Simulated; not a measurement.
# Br6Ru2, a composed functional +U: a self-consistent calculation at fixed positions

Program: an electronic-structure code (development build), plane waves with its own PAW datasets. The cell matches entry 1535293 of the Crystallography Open Database, at 0.970 times its volume per atom.

## Input

Lengths are in Å, energies in eV and positions fractional. Keys for the starting density, mixing and convergence are left out.

```yaml
crystal:
  lattice:
    - [6.45578698, 0.0, 0.0]
    - [-3.22789349, 5.59087091, 0.0]
    - [0.0, 0.0, 5.82579958]
  atoms:
    - { symbol: Br, position: [0.31, 0.0, 0.25] }
    - { symbol: Br, position: [0.31, 0.31, 0.75] }
    - { symbol: Br, position: [0.0, 0.31, 0.25] }
    - { symbol: Br, position: [0.69, 0.0, 0.75] }
    - { symbol: Br, position: [0.69, 0.69, 0.25] }
    - { symbol: Br, position: [0.0, 0.69, 0.75] }
    - { symbol: Ru, position: [0.0, 0.0, 0.0] }
    - { symbol: Ru, position: [0.0, 0.0, 0.5] }
kpoints:
  mp_grid: { grid: [3, 3, 3], shift: [0.0, 0.0, 0.0] }
magnetization:
  spin_polarized: false
scf:
  occupations: { method: fermi_dirac, width: 0.0224 }
  lower_state_search: "off"
hamiltonian:
  pseudopotentials: { kind: paw }
  xc: { exchange: { rpw86: 0.16, slater: 0.84 }, correlation: lda }
  hubbard:
    projectors: all-electron-ortho-atomic
    sites: [{ species: Ru, l: d, u: 1.63, j: 0.59 }]
basis:
  ecutwfc: 420
```

## Result

- Free energy: -27905.0224 eV per cell, -3488.1278 eV per atom (its zero depends on the PAW datasets)
- Energy extrapolated to zero smearing: -27905.0118 eV per cell
- Valence electrons: 74
- k-points at the start of the run: 6
- Spin: not polarised

Electrons near each atom are the smooth valence density's integral over a sphere (radii in Å: Br 1.40, Ru 1.40). The spheres may overlap, only waves up to 11 Å⁻¹ are summed, and the values aren't ionic charges.

| Atom | Electrons |
|---|---|
| Br 1 | 6.12 |
| Br 2 | 6.12 |
| Br 3 | 6.12 |
| Br 4 | 6.12 |
| Br 5 | 6.12 |
| Br 6 | 6.12 |
| Ru 7 | 15.28 |
| Ru 8 | 15.28 |

Eigenvalues of the Hubbard occupation matrices (for one spin):

- Ru 7 4d: 0.48 0.48 0.72 0.94 0.94
- Ru 8 4d: 0.48 0.48 0.72 0.94 0.94

Long-wave Fourier components of the smooth valence density, as its integral over the cell times exp(-iG·r), in electrons:

| h k l | d, Å | Re | Im |
|---|---|---|---|
| 1 0 0 | 5.591 | 29.9 | 0.00 |
| 0 1 0 | 5.591 | 29.9 | 0.00 |
| 1 -1 0 | 5.591 | 29.9 | 0.00 |
| 2 -1 0 | 3.228 | 11.2 | 0.00 |
| 1 1 0 | 3.228 | 11.2 | 0.00 |
| 1 -2 0 | 3.228 | 11.2 | 0.00 |
| 0 0 2 | 2.913 | 2.53 | 0.00 |
| 2 -1 1 | 2.824 | 12.6 | 0.00 |
| 2 -1 -1 | 2.824 | -12.6 | 0.00 |
| 1 1 1 | 2.824 | -12.6 | 0.00 |
| 1 1 -1 | 2.824 | 12.6 | 0.00 |
| 1 -2 1 | 2.824 | -12.6 | 0.00 |
| 1 -2 -1 | 2.824 | 12.6 | 0.00 |
| 2 0 0 | 2.795 | 15.3 | 0.00 |

This state isn't known to be the ground state.
